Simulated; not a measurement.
# Tl2Hg2, a composed functional: a self-consistent calculation at fixed positions

Program: an electronic-structure code (development build), plane waves with its own PAW datasets. The cell is a known structure type with other elements put in, at an estimated volume, with no exact symmetry. It was generated, and needn't be a real material.

## Input

Lengths are in Å, energies in eV and positions fractional. Keys for the starting density, mixing and convergence are left out.

```yaml
crystal:
  lattice:
    - [7.48065559, -0.08656057, -0.10519206]
    - [-0.04327978, 3.78128671, -0.00404752]
    - [-0.05259653, -0.00404752, 3.78697664]
  atoms:
    - { symbol: Tl, position: [0.258817, 0.454802, 0.438377] }
    - { symbol: Tl, position: [0.758178, 0.515537, 0.431488] }
    - { symbol: Hg, position: [0.004957, 0.978498, 0.023399] }
    - { symbol: Hg, position: [0.495648, 0.992681, 0.942432] }
kpoints:
  mp_grid: { grid: [3, 5, 5], shift: [0.5, 0.0, 0.0] }
magnetization:
  spin_polarized: false
scf:
  occupations: { method: fermi_dirac }
  lower_state_search: "off"
hamiltonian:
  pseudopotentials: { kind: paw }
  xc: { exchange: { pbe: 0.4, b88: 0.6 }, correlation: pbe }
basis:
  ecutwfc: 420
```

## Result

- Free energy: -50616.7892 eV per cell, -12654.1973 eV per atom (its zero depends on the PAW datasets)
- Energy extrapolated to zero smearing: -50616.7402 eV per cell
- Valence electrons: 66
- k-points at the start of the run: 38
- Spin: not polarised

Electrons near each atom are the smooth valence density's integral over a sphere (radii in Å: Tl 1.40, Hg 1.40). The spheres may overlap, only waves up to 11 Å⁻¹ are summed, and the values aren't ionic charges.

| Atom | Electrons |
|---|---|
| Tl 1 | 11.25 |
| Tl 2 | 11.24 |
| Hg 3 | 18.57 |
| Hg 4 | 18.55 |

Long-wave Fourier components of the smooth valence density, as its integral over the cell times exp(-iG·r), in electrons:

| h k l | d, Å | Re | Im |
|---|---|---|---|
| 1 0 0 | 7.477 | -0.05 | -1.07 |
| 0 0 1 | 3.786 | 12.7 | -3.70 |
| 0 1 0 | 3.780 | 12.6 | 1.10 |
| 2 0 0 | 3.739 | 12.4 | 1.68 |
| 1 0 -1 | 3.416 | 0.40 | 6.27 |
| 1 -1 0 | 3.406 | 2.77 | -2.46 |
| 1 1 0 | 3.343 | -2.92 | 0.30 |
| 1 0 1 | 3.340 | 1.14 | -7.45 |
| 2 0 -1 | 2.698 | 32.7 | -8.46 |
| 2 -1 0 | 2.689 | 34.1 | -4.48 |
| 0 1 -1 | 2.679 | 32.7 | -4.01 |
| 0 1 1 | 2.672 | 32.0 | 10.0 |
| 2 1 0 | 2.628 | 33.6 | 1.76 |
| 2 0 1 | 2.624 | 32.1 | 5.66 |

This state isn't known to be the ground state.
